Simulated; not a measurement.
# Sr3O3, r2SCAN: a self-consistent calculation at fixed positions

Program: an electronic-structure code (development build), plane waves with its own PAW datasets. The cell is a slab in vacuum. It was generated, and needn't be a real material.

## Input

Lengths are in Å, energies in eV and positions fractional. Keys for the starting density, mixing and convergence are left out.

```yaml
crystal:
  lattice:
    - [3.660502, 0.0, 0.0]
    - [1.816023, -3.173312, 0.0]
    - [0.0, 0.0, 24.60184071]
  atoms:
    - { symbol: Sr, position: [0.111265, 0.082501, 0.3455026] }
    - { symbol: Sr, position: [0.385814, 0.404478, 0.46905464] }
    - { symbol: Sr, position: [0.749823, 0.738615, 0.59137368] }
    - { symbol: O, position: [0.739925, 0.746856, 0.40808933] }
    - { symbol: O, position: [0.044595, 0.047372, 0.53144412] }
    - { symbol: O, position: [0.410336, 0.376604, 0.6544974] }
kpoints:
  mp_grid: { grid: [6, 6, 1], shift: [0.5, 0.5, 0.0] }
magnetization:
  spin_polarized: false
scf:
  occupations: { method: fermi_dirac, width: 0.0644 }
  lower_state_search: "off"
hamiltonian:
  pseudopotentials: { kind: paw }
  xc: r2scan
efield:
  axis: 3
  dipole_correction: true
basis:
  ecutwfc: 500
```

## Result

- Free energy: -12374.9423 eV per cell, -2062.4904 eV per atom (its zero depends on the PAW datasets)
- Energy extrapolated to zero smearing: -12374.8758 eV per cell
- Valence electrons: 48
- k-points at the start of the run: 18
- Spin: not polarised

Electrons near each atom are the smooth valence density's integral over a sphere (radii in Å: Sr 1.40, O 0.95). The spheres may overlap, only waves up to 11 Å⁻¹ are summed, and the values aren't ionic charges.

| Atom | Electrons |
|---|---|
| Sr 1 | 8.05 |
| Sr 2 | 8.11 |
| Sr 3 | 8.10 |
| O 4 | 5.64 |
| O 5 | 5.65 |
| O 6 | 5.36 |

Long-wave Fourier components of the smooth valence density, as its integral over the cell times exp(-iG·r), in electrons:

| h k l | d, Å | Re | Im |
|---|---|---|---|
| 0 0 1 | 24.602 | -37.7 | -1.76 |
| 0 0 2 | 12.301 | 14.8 | 1.32 |
| 0 0 3 | 8.201 | 4.21 | 0.57 |
| 0 0 4 | 6.151 | -9.32 | -1.60 |
| 0 0 5 | 4.920 | 3.35 | 0.90 |
| 0 0 6 | 4.100 | 3.62 | 0.42 |
| 0 0 7 | 3.514 | -4.43 | -0.99 |
| 1 0 0 | 3.177 | 0.39 | -0.46 |
| 0 1 0 | 3.173 | 0.97 | -0.13 |
| 1 1 0 | 3.165 | -1.70 | 1.38 |
| 1 0 1 | 3.151 | -1.49 | -4.98 |
| 1 0 -1 | 3.151 | 0.49 | 3.99 |
| 0 1 1 | 3.147 | -0.28 | -5.46 |
| 0 1 -1 | 3.147 | -1.00 | 3.79 |

This state isn't known to be the ground state.
